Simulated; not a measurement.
# Mn2Al2Sr2, a composed functional: a self-consistent calculation at fixed positions

Program: an electronic-structure code (development build), plane waves with its own PAW datasets. The cell is a known structure type with other elements put in, at an estimated volume. It was generated, and needn't be a real material.

## Input

Lengths are in Å, energies in eV and positions fractional. Keys for the starting density, mixing and convergence are left out.

```yaml
crystal:
  lattice:
    - [4.400358, 0.0, 0.0]
    - [0.0, 4.400358, 0.0]
    - [0.0, 0.0, 7.313307]
  atoms:
    - { symbol: Mn, position: [0.0, 0.0, 0.0] }
    - { symbol: Mn, position: [0.5, 0.5, 0.0] }
    - { symbol: Al, position: [0.0, 0.5, 0.667] }
    - { symbol: Al, position: [0.5, 0.0, 0.333] }
    - { symbol: Sr, position: [0.0, 0.5, 0.206] }
    - { symbol: Sr, position: [0.5, 0.0, 0.794] }
kpoints:
  mp_grid: { grid: [4, 4, 3], shift: [0.0, 0.0, 0.0] }
magnetization:
  spin_polarized: false
scf:
  occupations: { method: fermi_dirac }
  lower_state_search: "off"
hamiltonian:
  pseudopotentials: { kind: paw }
  xc:
    exchange: { pbe: { weight: 1.0, kappa: 0.526, mu: 0.2212 } }
    correlation: pbesol
basis:
  ecutwfc: 420
```

## Result

- Free energy: -15956.7008 eV per cell, -2659.4501 eV per atom (its zero depends on the PAW datasets)
- Energy extrapolated to zero smearing: -15956.4860 eV per cell
- Valence electrons: 56
- k-points at the start of the run: 12
- Spin: not polarised

Electrons near each atom are the smooth valence density's integral over a sphere (radii in Å: Mn 1.40, Al 1.40, Sr 1.40). The spheres may overlap, only waves up to 11 Å⁻¹ are summed, and the values aren't ionic charges.

| Atom | Electrons |
|---|---|
| Mn 1 | 14.39 |
| Mn 2 | 14.39 |
| Al 3 | 1.74 |
| Al 4 | 1.74 |
| Sr 5 | 8.38 |
| Sr 6 | 8.38 |

Long-wave Fourier components of the smooth valence density, as its integral over the cell times exp(-iG·r), in electrons:

| h k l | d, Å | Re | Im |
|---|---|---|---|
| 0 0 1 | 7.313 | 30.4 | 0.00 |
| 0 1 1 | 3.771 | 0.00 | 9.54 |
| 0 1 -1 | 3.771 | 0.00 | -9.54 |
| 1 0 1 | 3.771 | 0.00 | -9.54 |
| 1 0 -1 | 3.771 | 0.00 | 9.54 |
| 0 0 2 | 3.657 | 12.6 | 0.00 |
| 1 1 0 | 3.111 | 10.6 | 0.00 |
| 1 -1 0 | 3.111 | 10.6 | 0.00 |
| 1 1 1 | 2.863 | 18.2 | 0.00 |
| 1 1 -1 | 2.863 | 18.2 | 0.00 |
| 1 -1 1 | 2.863 | 18.2 | 0.00 |
| 1 -1 -1 | 2.863 | 18.2 | 0.00 |
| 0 1 2 | 2.812 | 0.00 | 4.96 |
| 0 1 -2 | 2.812 | 0.00 | -4.96 |

This state isn't known to be the ground state.
